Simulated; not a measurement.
# Ni4Hf2, a composed functional: a self-consistent calculation at fixed positions

Program: an electronic-structure code (development build), plane waves with its own PAW datasets. The cell is a known structure type with other elements put in, at an estimated volume. It was generated, and needn't be a real material.

## Input

Lengths are in Å, energies in eV and positions fractional. Keys for the starting density, mixing and convergence are left out.

```yaml
crystal:
  lattice:
    - [0.0, 3.54825, 3.54825]
    - [3.54825, 0.0, 3.54825]
    - [3.54825, 3.54825, 0.0]
  atoms:
    - { symbol: Ni, position: [0.625, 0.625, 0.625] }
    - { symbol: Ni, position: [0.125, 0.625, 0.625] }
    - { symbol: Ni, position: [0.625, 0.625, 0.125] }
    - { symbol: Ni, position: [0.625, 0.125, 0.625] }
    - { symbol: Hf, position: [0.0, 0.0, 0.0] }
    - { symbol: Hf, position: [0.25, 0.25, 0.25] }
kpoints:
  mp_grid: { grid: [5, 5, 5], shift: [0.0, 0.0, 0.0] }
magnetization:
  spin_polarized: false
scf:
  occupations: { method: fermi_dirac, width: 0.0229 }
  lower_state_search: "off"
hamiltonian:
  pseudopotentials: { kind: paw }
  xc: { exchange: r2scan, correlation: pbe }
basis:
  ecutwfc: 500
```

## Result

- Free energy: -54842.4180 eV per cell, -9140.4030 eV per atom (its zero depends on the PAW datasets)
- Energy extrapolated to zero smearing: -54842.4148 eV per cell
- Valence electrons: 124
- k-points at the start of the run: 10
- Spin: not polarised

Electrons near each atom are the smooth valence density's integral over a sphere (radii in Å: Ni 1.38, Hf 1.40). The spheres may overlap, only waves up to 11 Å⁻¹ are summed, and the values aren't ionic charges.

| Atom | Electrons |
|---|---|
| Ni 1 | 17.78 |
| Ni 2 | 17.78 |
| Ni 3 | 17.78 |
| Ni 4 | 17.78 |
| Hf 5 | 23.73 |
| Hf 6 | 23.73 |

Long-wave Fourier components of the smooth valence density, as its integral over the cell times exp(-iG·r), in electrons:

| h k l | d, Å | Re | Im |
|---|---|---|---|
| 0 0 1 | 4.097 | -1.28 | 1.28 |
| 0 1 0 | 4.097 | -1.28 | 1.28 |
| 1 0 0 | 4.097 | -1.28 | 1.28 |
| 1 1 1 | 4.097 | -1.28 | -1.28 |
| 0 1 -1 | 2.509 | 30.3 | 0.00 |
| 1 0 -1 | 2.509 | 30.3 | 0.00 |
| 1 1 2 | 2.509 | 30.3 | 0.00 |
| 1 2 1 | 2.509 | 30.3 | 0.00 |
| 1 -1 0 | 2.509 | 30.3 | 0.00 |
| 2 1 1 | 2.509 | 30.3 | 0.00 |
| 0 1 2 | 2.140 | 28.7 | 28.7 |
| 0 2 1 | 2.140 | 28.7 | 28.7 |
| 1 0 2 | 2.140 | 28.7 | 28.7 |
| 1 1 -1 | 2.140 | 28.7 | -28.7 |

This state isn't known to be the ground state.
